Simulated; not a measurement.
# SCaNd, PBEsol: a self-consistent calculation at fixed positions

Program: an electronic-structure code (development build), plane waves with its own PAW datasets. The cell is a known structure type with other elements put in, at an estimated volume. It was generated, and needn't be a real material.

## Input

Lengths are in Å, energies in eV and positions fractional. Keys for the starting density, mixing and convergence are left out.

```yaml
crystal:
  lattice:
    - [0.0, 5.627743, 0.0]
    - [5.627743, 0.0, 0.0]
    - [2.813871, 2.813871, -5.923572]
  atoms:
    - { symbol: S, position: [0.0, 0.0, 0.0] }
    - { symbol: Ca, position: [0.25, 0.75, 0.5] }
    - { symbol: Nd, position: [0.5, 0.5, 0.0] }
kpoints:
  mp_grid: { grid: [4, 4, 3], shift: [0.0, 0.0, 0.5] }
magnetization:
  spin_polarized: false
scf:
  occupations: { method: fermi_dirac }
  lower_state_search: "off"
hamiltonian:
  pseudopotentials: { kind: paw }
  xc: pbesol
basis:
  ecutwfc: 420
```

## Result

- Free energy: -9910.6529 eV per cell, -3303.5510 eV per atom (its zero depends on the PAW datasets)
- Energy extrapolated to zero smearing: -9910.2116 eV per cell
- Valence electrons: 30
- k-points at the start of the run: 17
- Spin: not polarised

Electrons near each atom are the smooth valence density's integral over a sphere (radii in Å: S 1.32, Ca 1.40, Nd 1.40). The spheres may overlap, only waves up to 11 Å⁻¹ are summed, and the values aren't ionic charges.

| Atom | Electrons |
|---|---|
| S 1 | 4.95 |
| Ca 2 | 8.21 |
| Nd 3 | 11.39 |

Long-wave Fourier components of the smooth valence density, as its integral over the cell times exp(-iG·r), in electrons:

| h k l | d, Å | Re | Im |
|---|---|---|---|
| 0 0 1 | 5.924 | 7.89 | 0.00 |
| 0 1 0 | 5.083 | -5.40 | 7.54 |
| 0 1 1 | 5.083 | -5.39 | -7.54 |
| 1 0 0 | 5.083 | -5.40 | -7.54 |
| 1 0 1 | 5.083 | -5.39 | 7.54 |
| 1 1 1 | 3.979 | 5.93 | 0.00 |
| 1 -1 0 | 3.979 | 5.92 | 0.00 |
| 1 1 2 | 3.303 | 16.3 | 0.00 |
| 1 -1 1 | 3.303 | 16.3 | 0.00 |
| 1 -1 -1 | 3.303 | 16.3 | 0.00 |
| 1 1 0 | 3.303 | 16.3 | 0.00 |
| 0 1 2 | 3.233 | -4.22 | 5.77 |
| 1 0 2 | 3.233 | -4.22 | -5.77 |
| 0 1 -1 | 3.233 | -4.22 | -5.77 |

This state isn't known to be the ground state.
